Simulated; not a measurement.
# InRbI3, B3LYP5: a self-consistent calculation at fixed positions

Program: an electronic-structure code (development build), plane waves with its own PAW datasets. The cell is a known structure type with other elements put in, at an estimated volume. It was generated, and needn't be a real material.

## Input

Lengths are in Å, energies in eV and positions fractional. Keys for the starting density, mixing and convergence are left out.

```yaml
crystal:
  lattice:
    - [6.030544, 0.0, 0.0]
    - [0.0, 6.030544, 0.0]
    - [0.0, 0.0, 6.030544]
  atoms:
    - { symbol: In, position: [0.0, 0.0, 0.0] }
    - { symbol: Rb, position: [0.5, 0.5, 0.5] }
    - { symbol: I, position: [0.5, 0.0, 0.0] }
    - { symbol: I, position: [0.0, 0.5, 0.0] }
    - { symbol: I, position: [0.0, 0.0, 0.5] }
kpoints:
  mp_grid: { grid: [2, 2, 2], shift: [0, 0, 0] }
magnetization:
  spin_polarized: false
scf:
  occupations: { method: gaussian, width: 0.1277 }
hamiltonian:
  pseudopotentials: { kind: paw }
  xc: b3lyp5
basis:
  ecutwfc: 420
```

## Result

The hybrid ran on the mesh above. Its free energy and density were then corrected to a 3×3×3 mesh, by adding the change that a BLYP run showed between the two meshes.

- Free energy: -31454.0438 eV per cell, -6290.8088 eV per atom (its zero depends on the PAW datasets)
- Valence electrons: 73
- k-points at the start of the run: 4
- Spin: not polarised

Electrons near each atom are the smooth valence density's integral over a sphere (radii in Å: In 1.40, Rb 1.40, I 1.40). The spheres may overlap, only waves up to 11 Å⁻¹ are summed, and the values aren't ionic charges.

| Atom | Electrons |
|---|---|
| In 1 | 11.34 |
| Rb 2 | 7.40 |
| I 3 | 15.13 |
| I 4 | 15.13 |
| I 5 | 15.13 |

Long-wave Fourier components of the smooth valence density, as its integral over the cell times exp(-iG·r), in electrons:

| h k l | d, Å | Re | Im |
|---|---|---|---|
| 0 0 1 | 6.030 | 18.7 | 0.00 |
| 0 1 0 | 6.030 | 18.7 | 0.00 |
| 1 0 0 | 6.030 | 18.7 | 0.00 |
| 0 1 1 | 4.264 | 2.34 | 0.00 |
| 0 1 -1 | 4.264 | 2.34 | 0.00 |
| 1 0 1 | 4.264 | 2.34 | 0.00 |
| 1 0 -1 | 4.264 | 2.34 | 0.00 |
| 1 1 0 | 4.264 | 2.34 | 0.00 |
| 1 -1 0 | 4.264 | 2.34 | 0.00 |
| 1 1 1 | 3.482 | -30.6 | 0.00 |
| 1 1 -1 | 3.482 | -30.6 | 0.00 |
| 1 -1 1 | 3.482 | -30.6 | 0.00 |
| 1 -1 -1 | 3.482 | -30.6 | 0.00 |
| 0 0 2 | 3.015 | 42.3 | 0.00 |

This state isn't known to be the ground state.
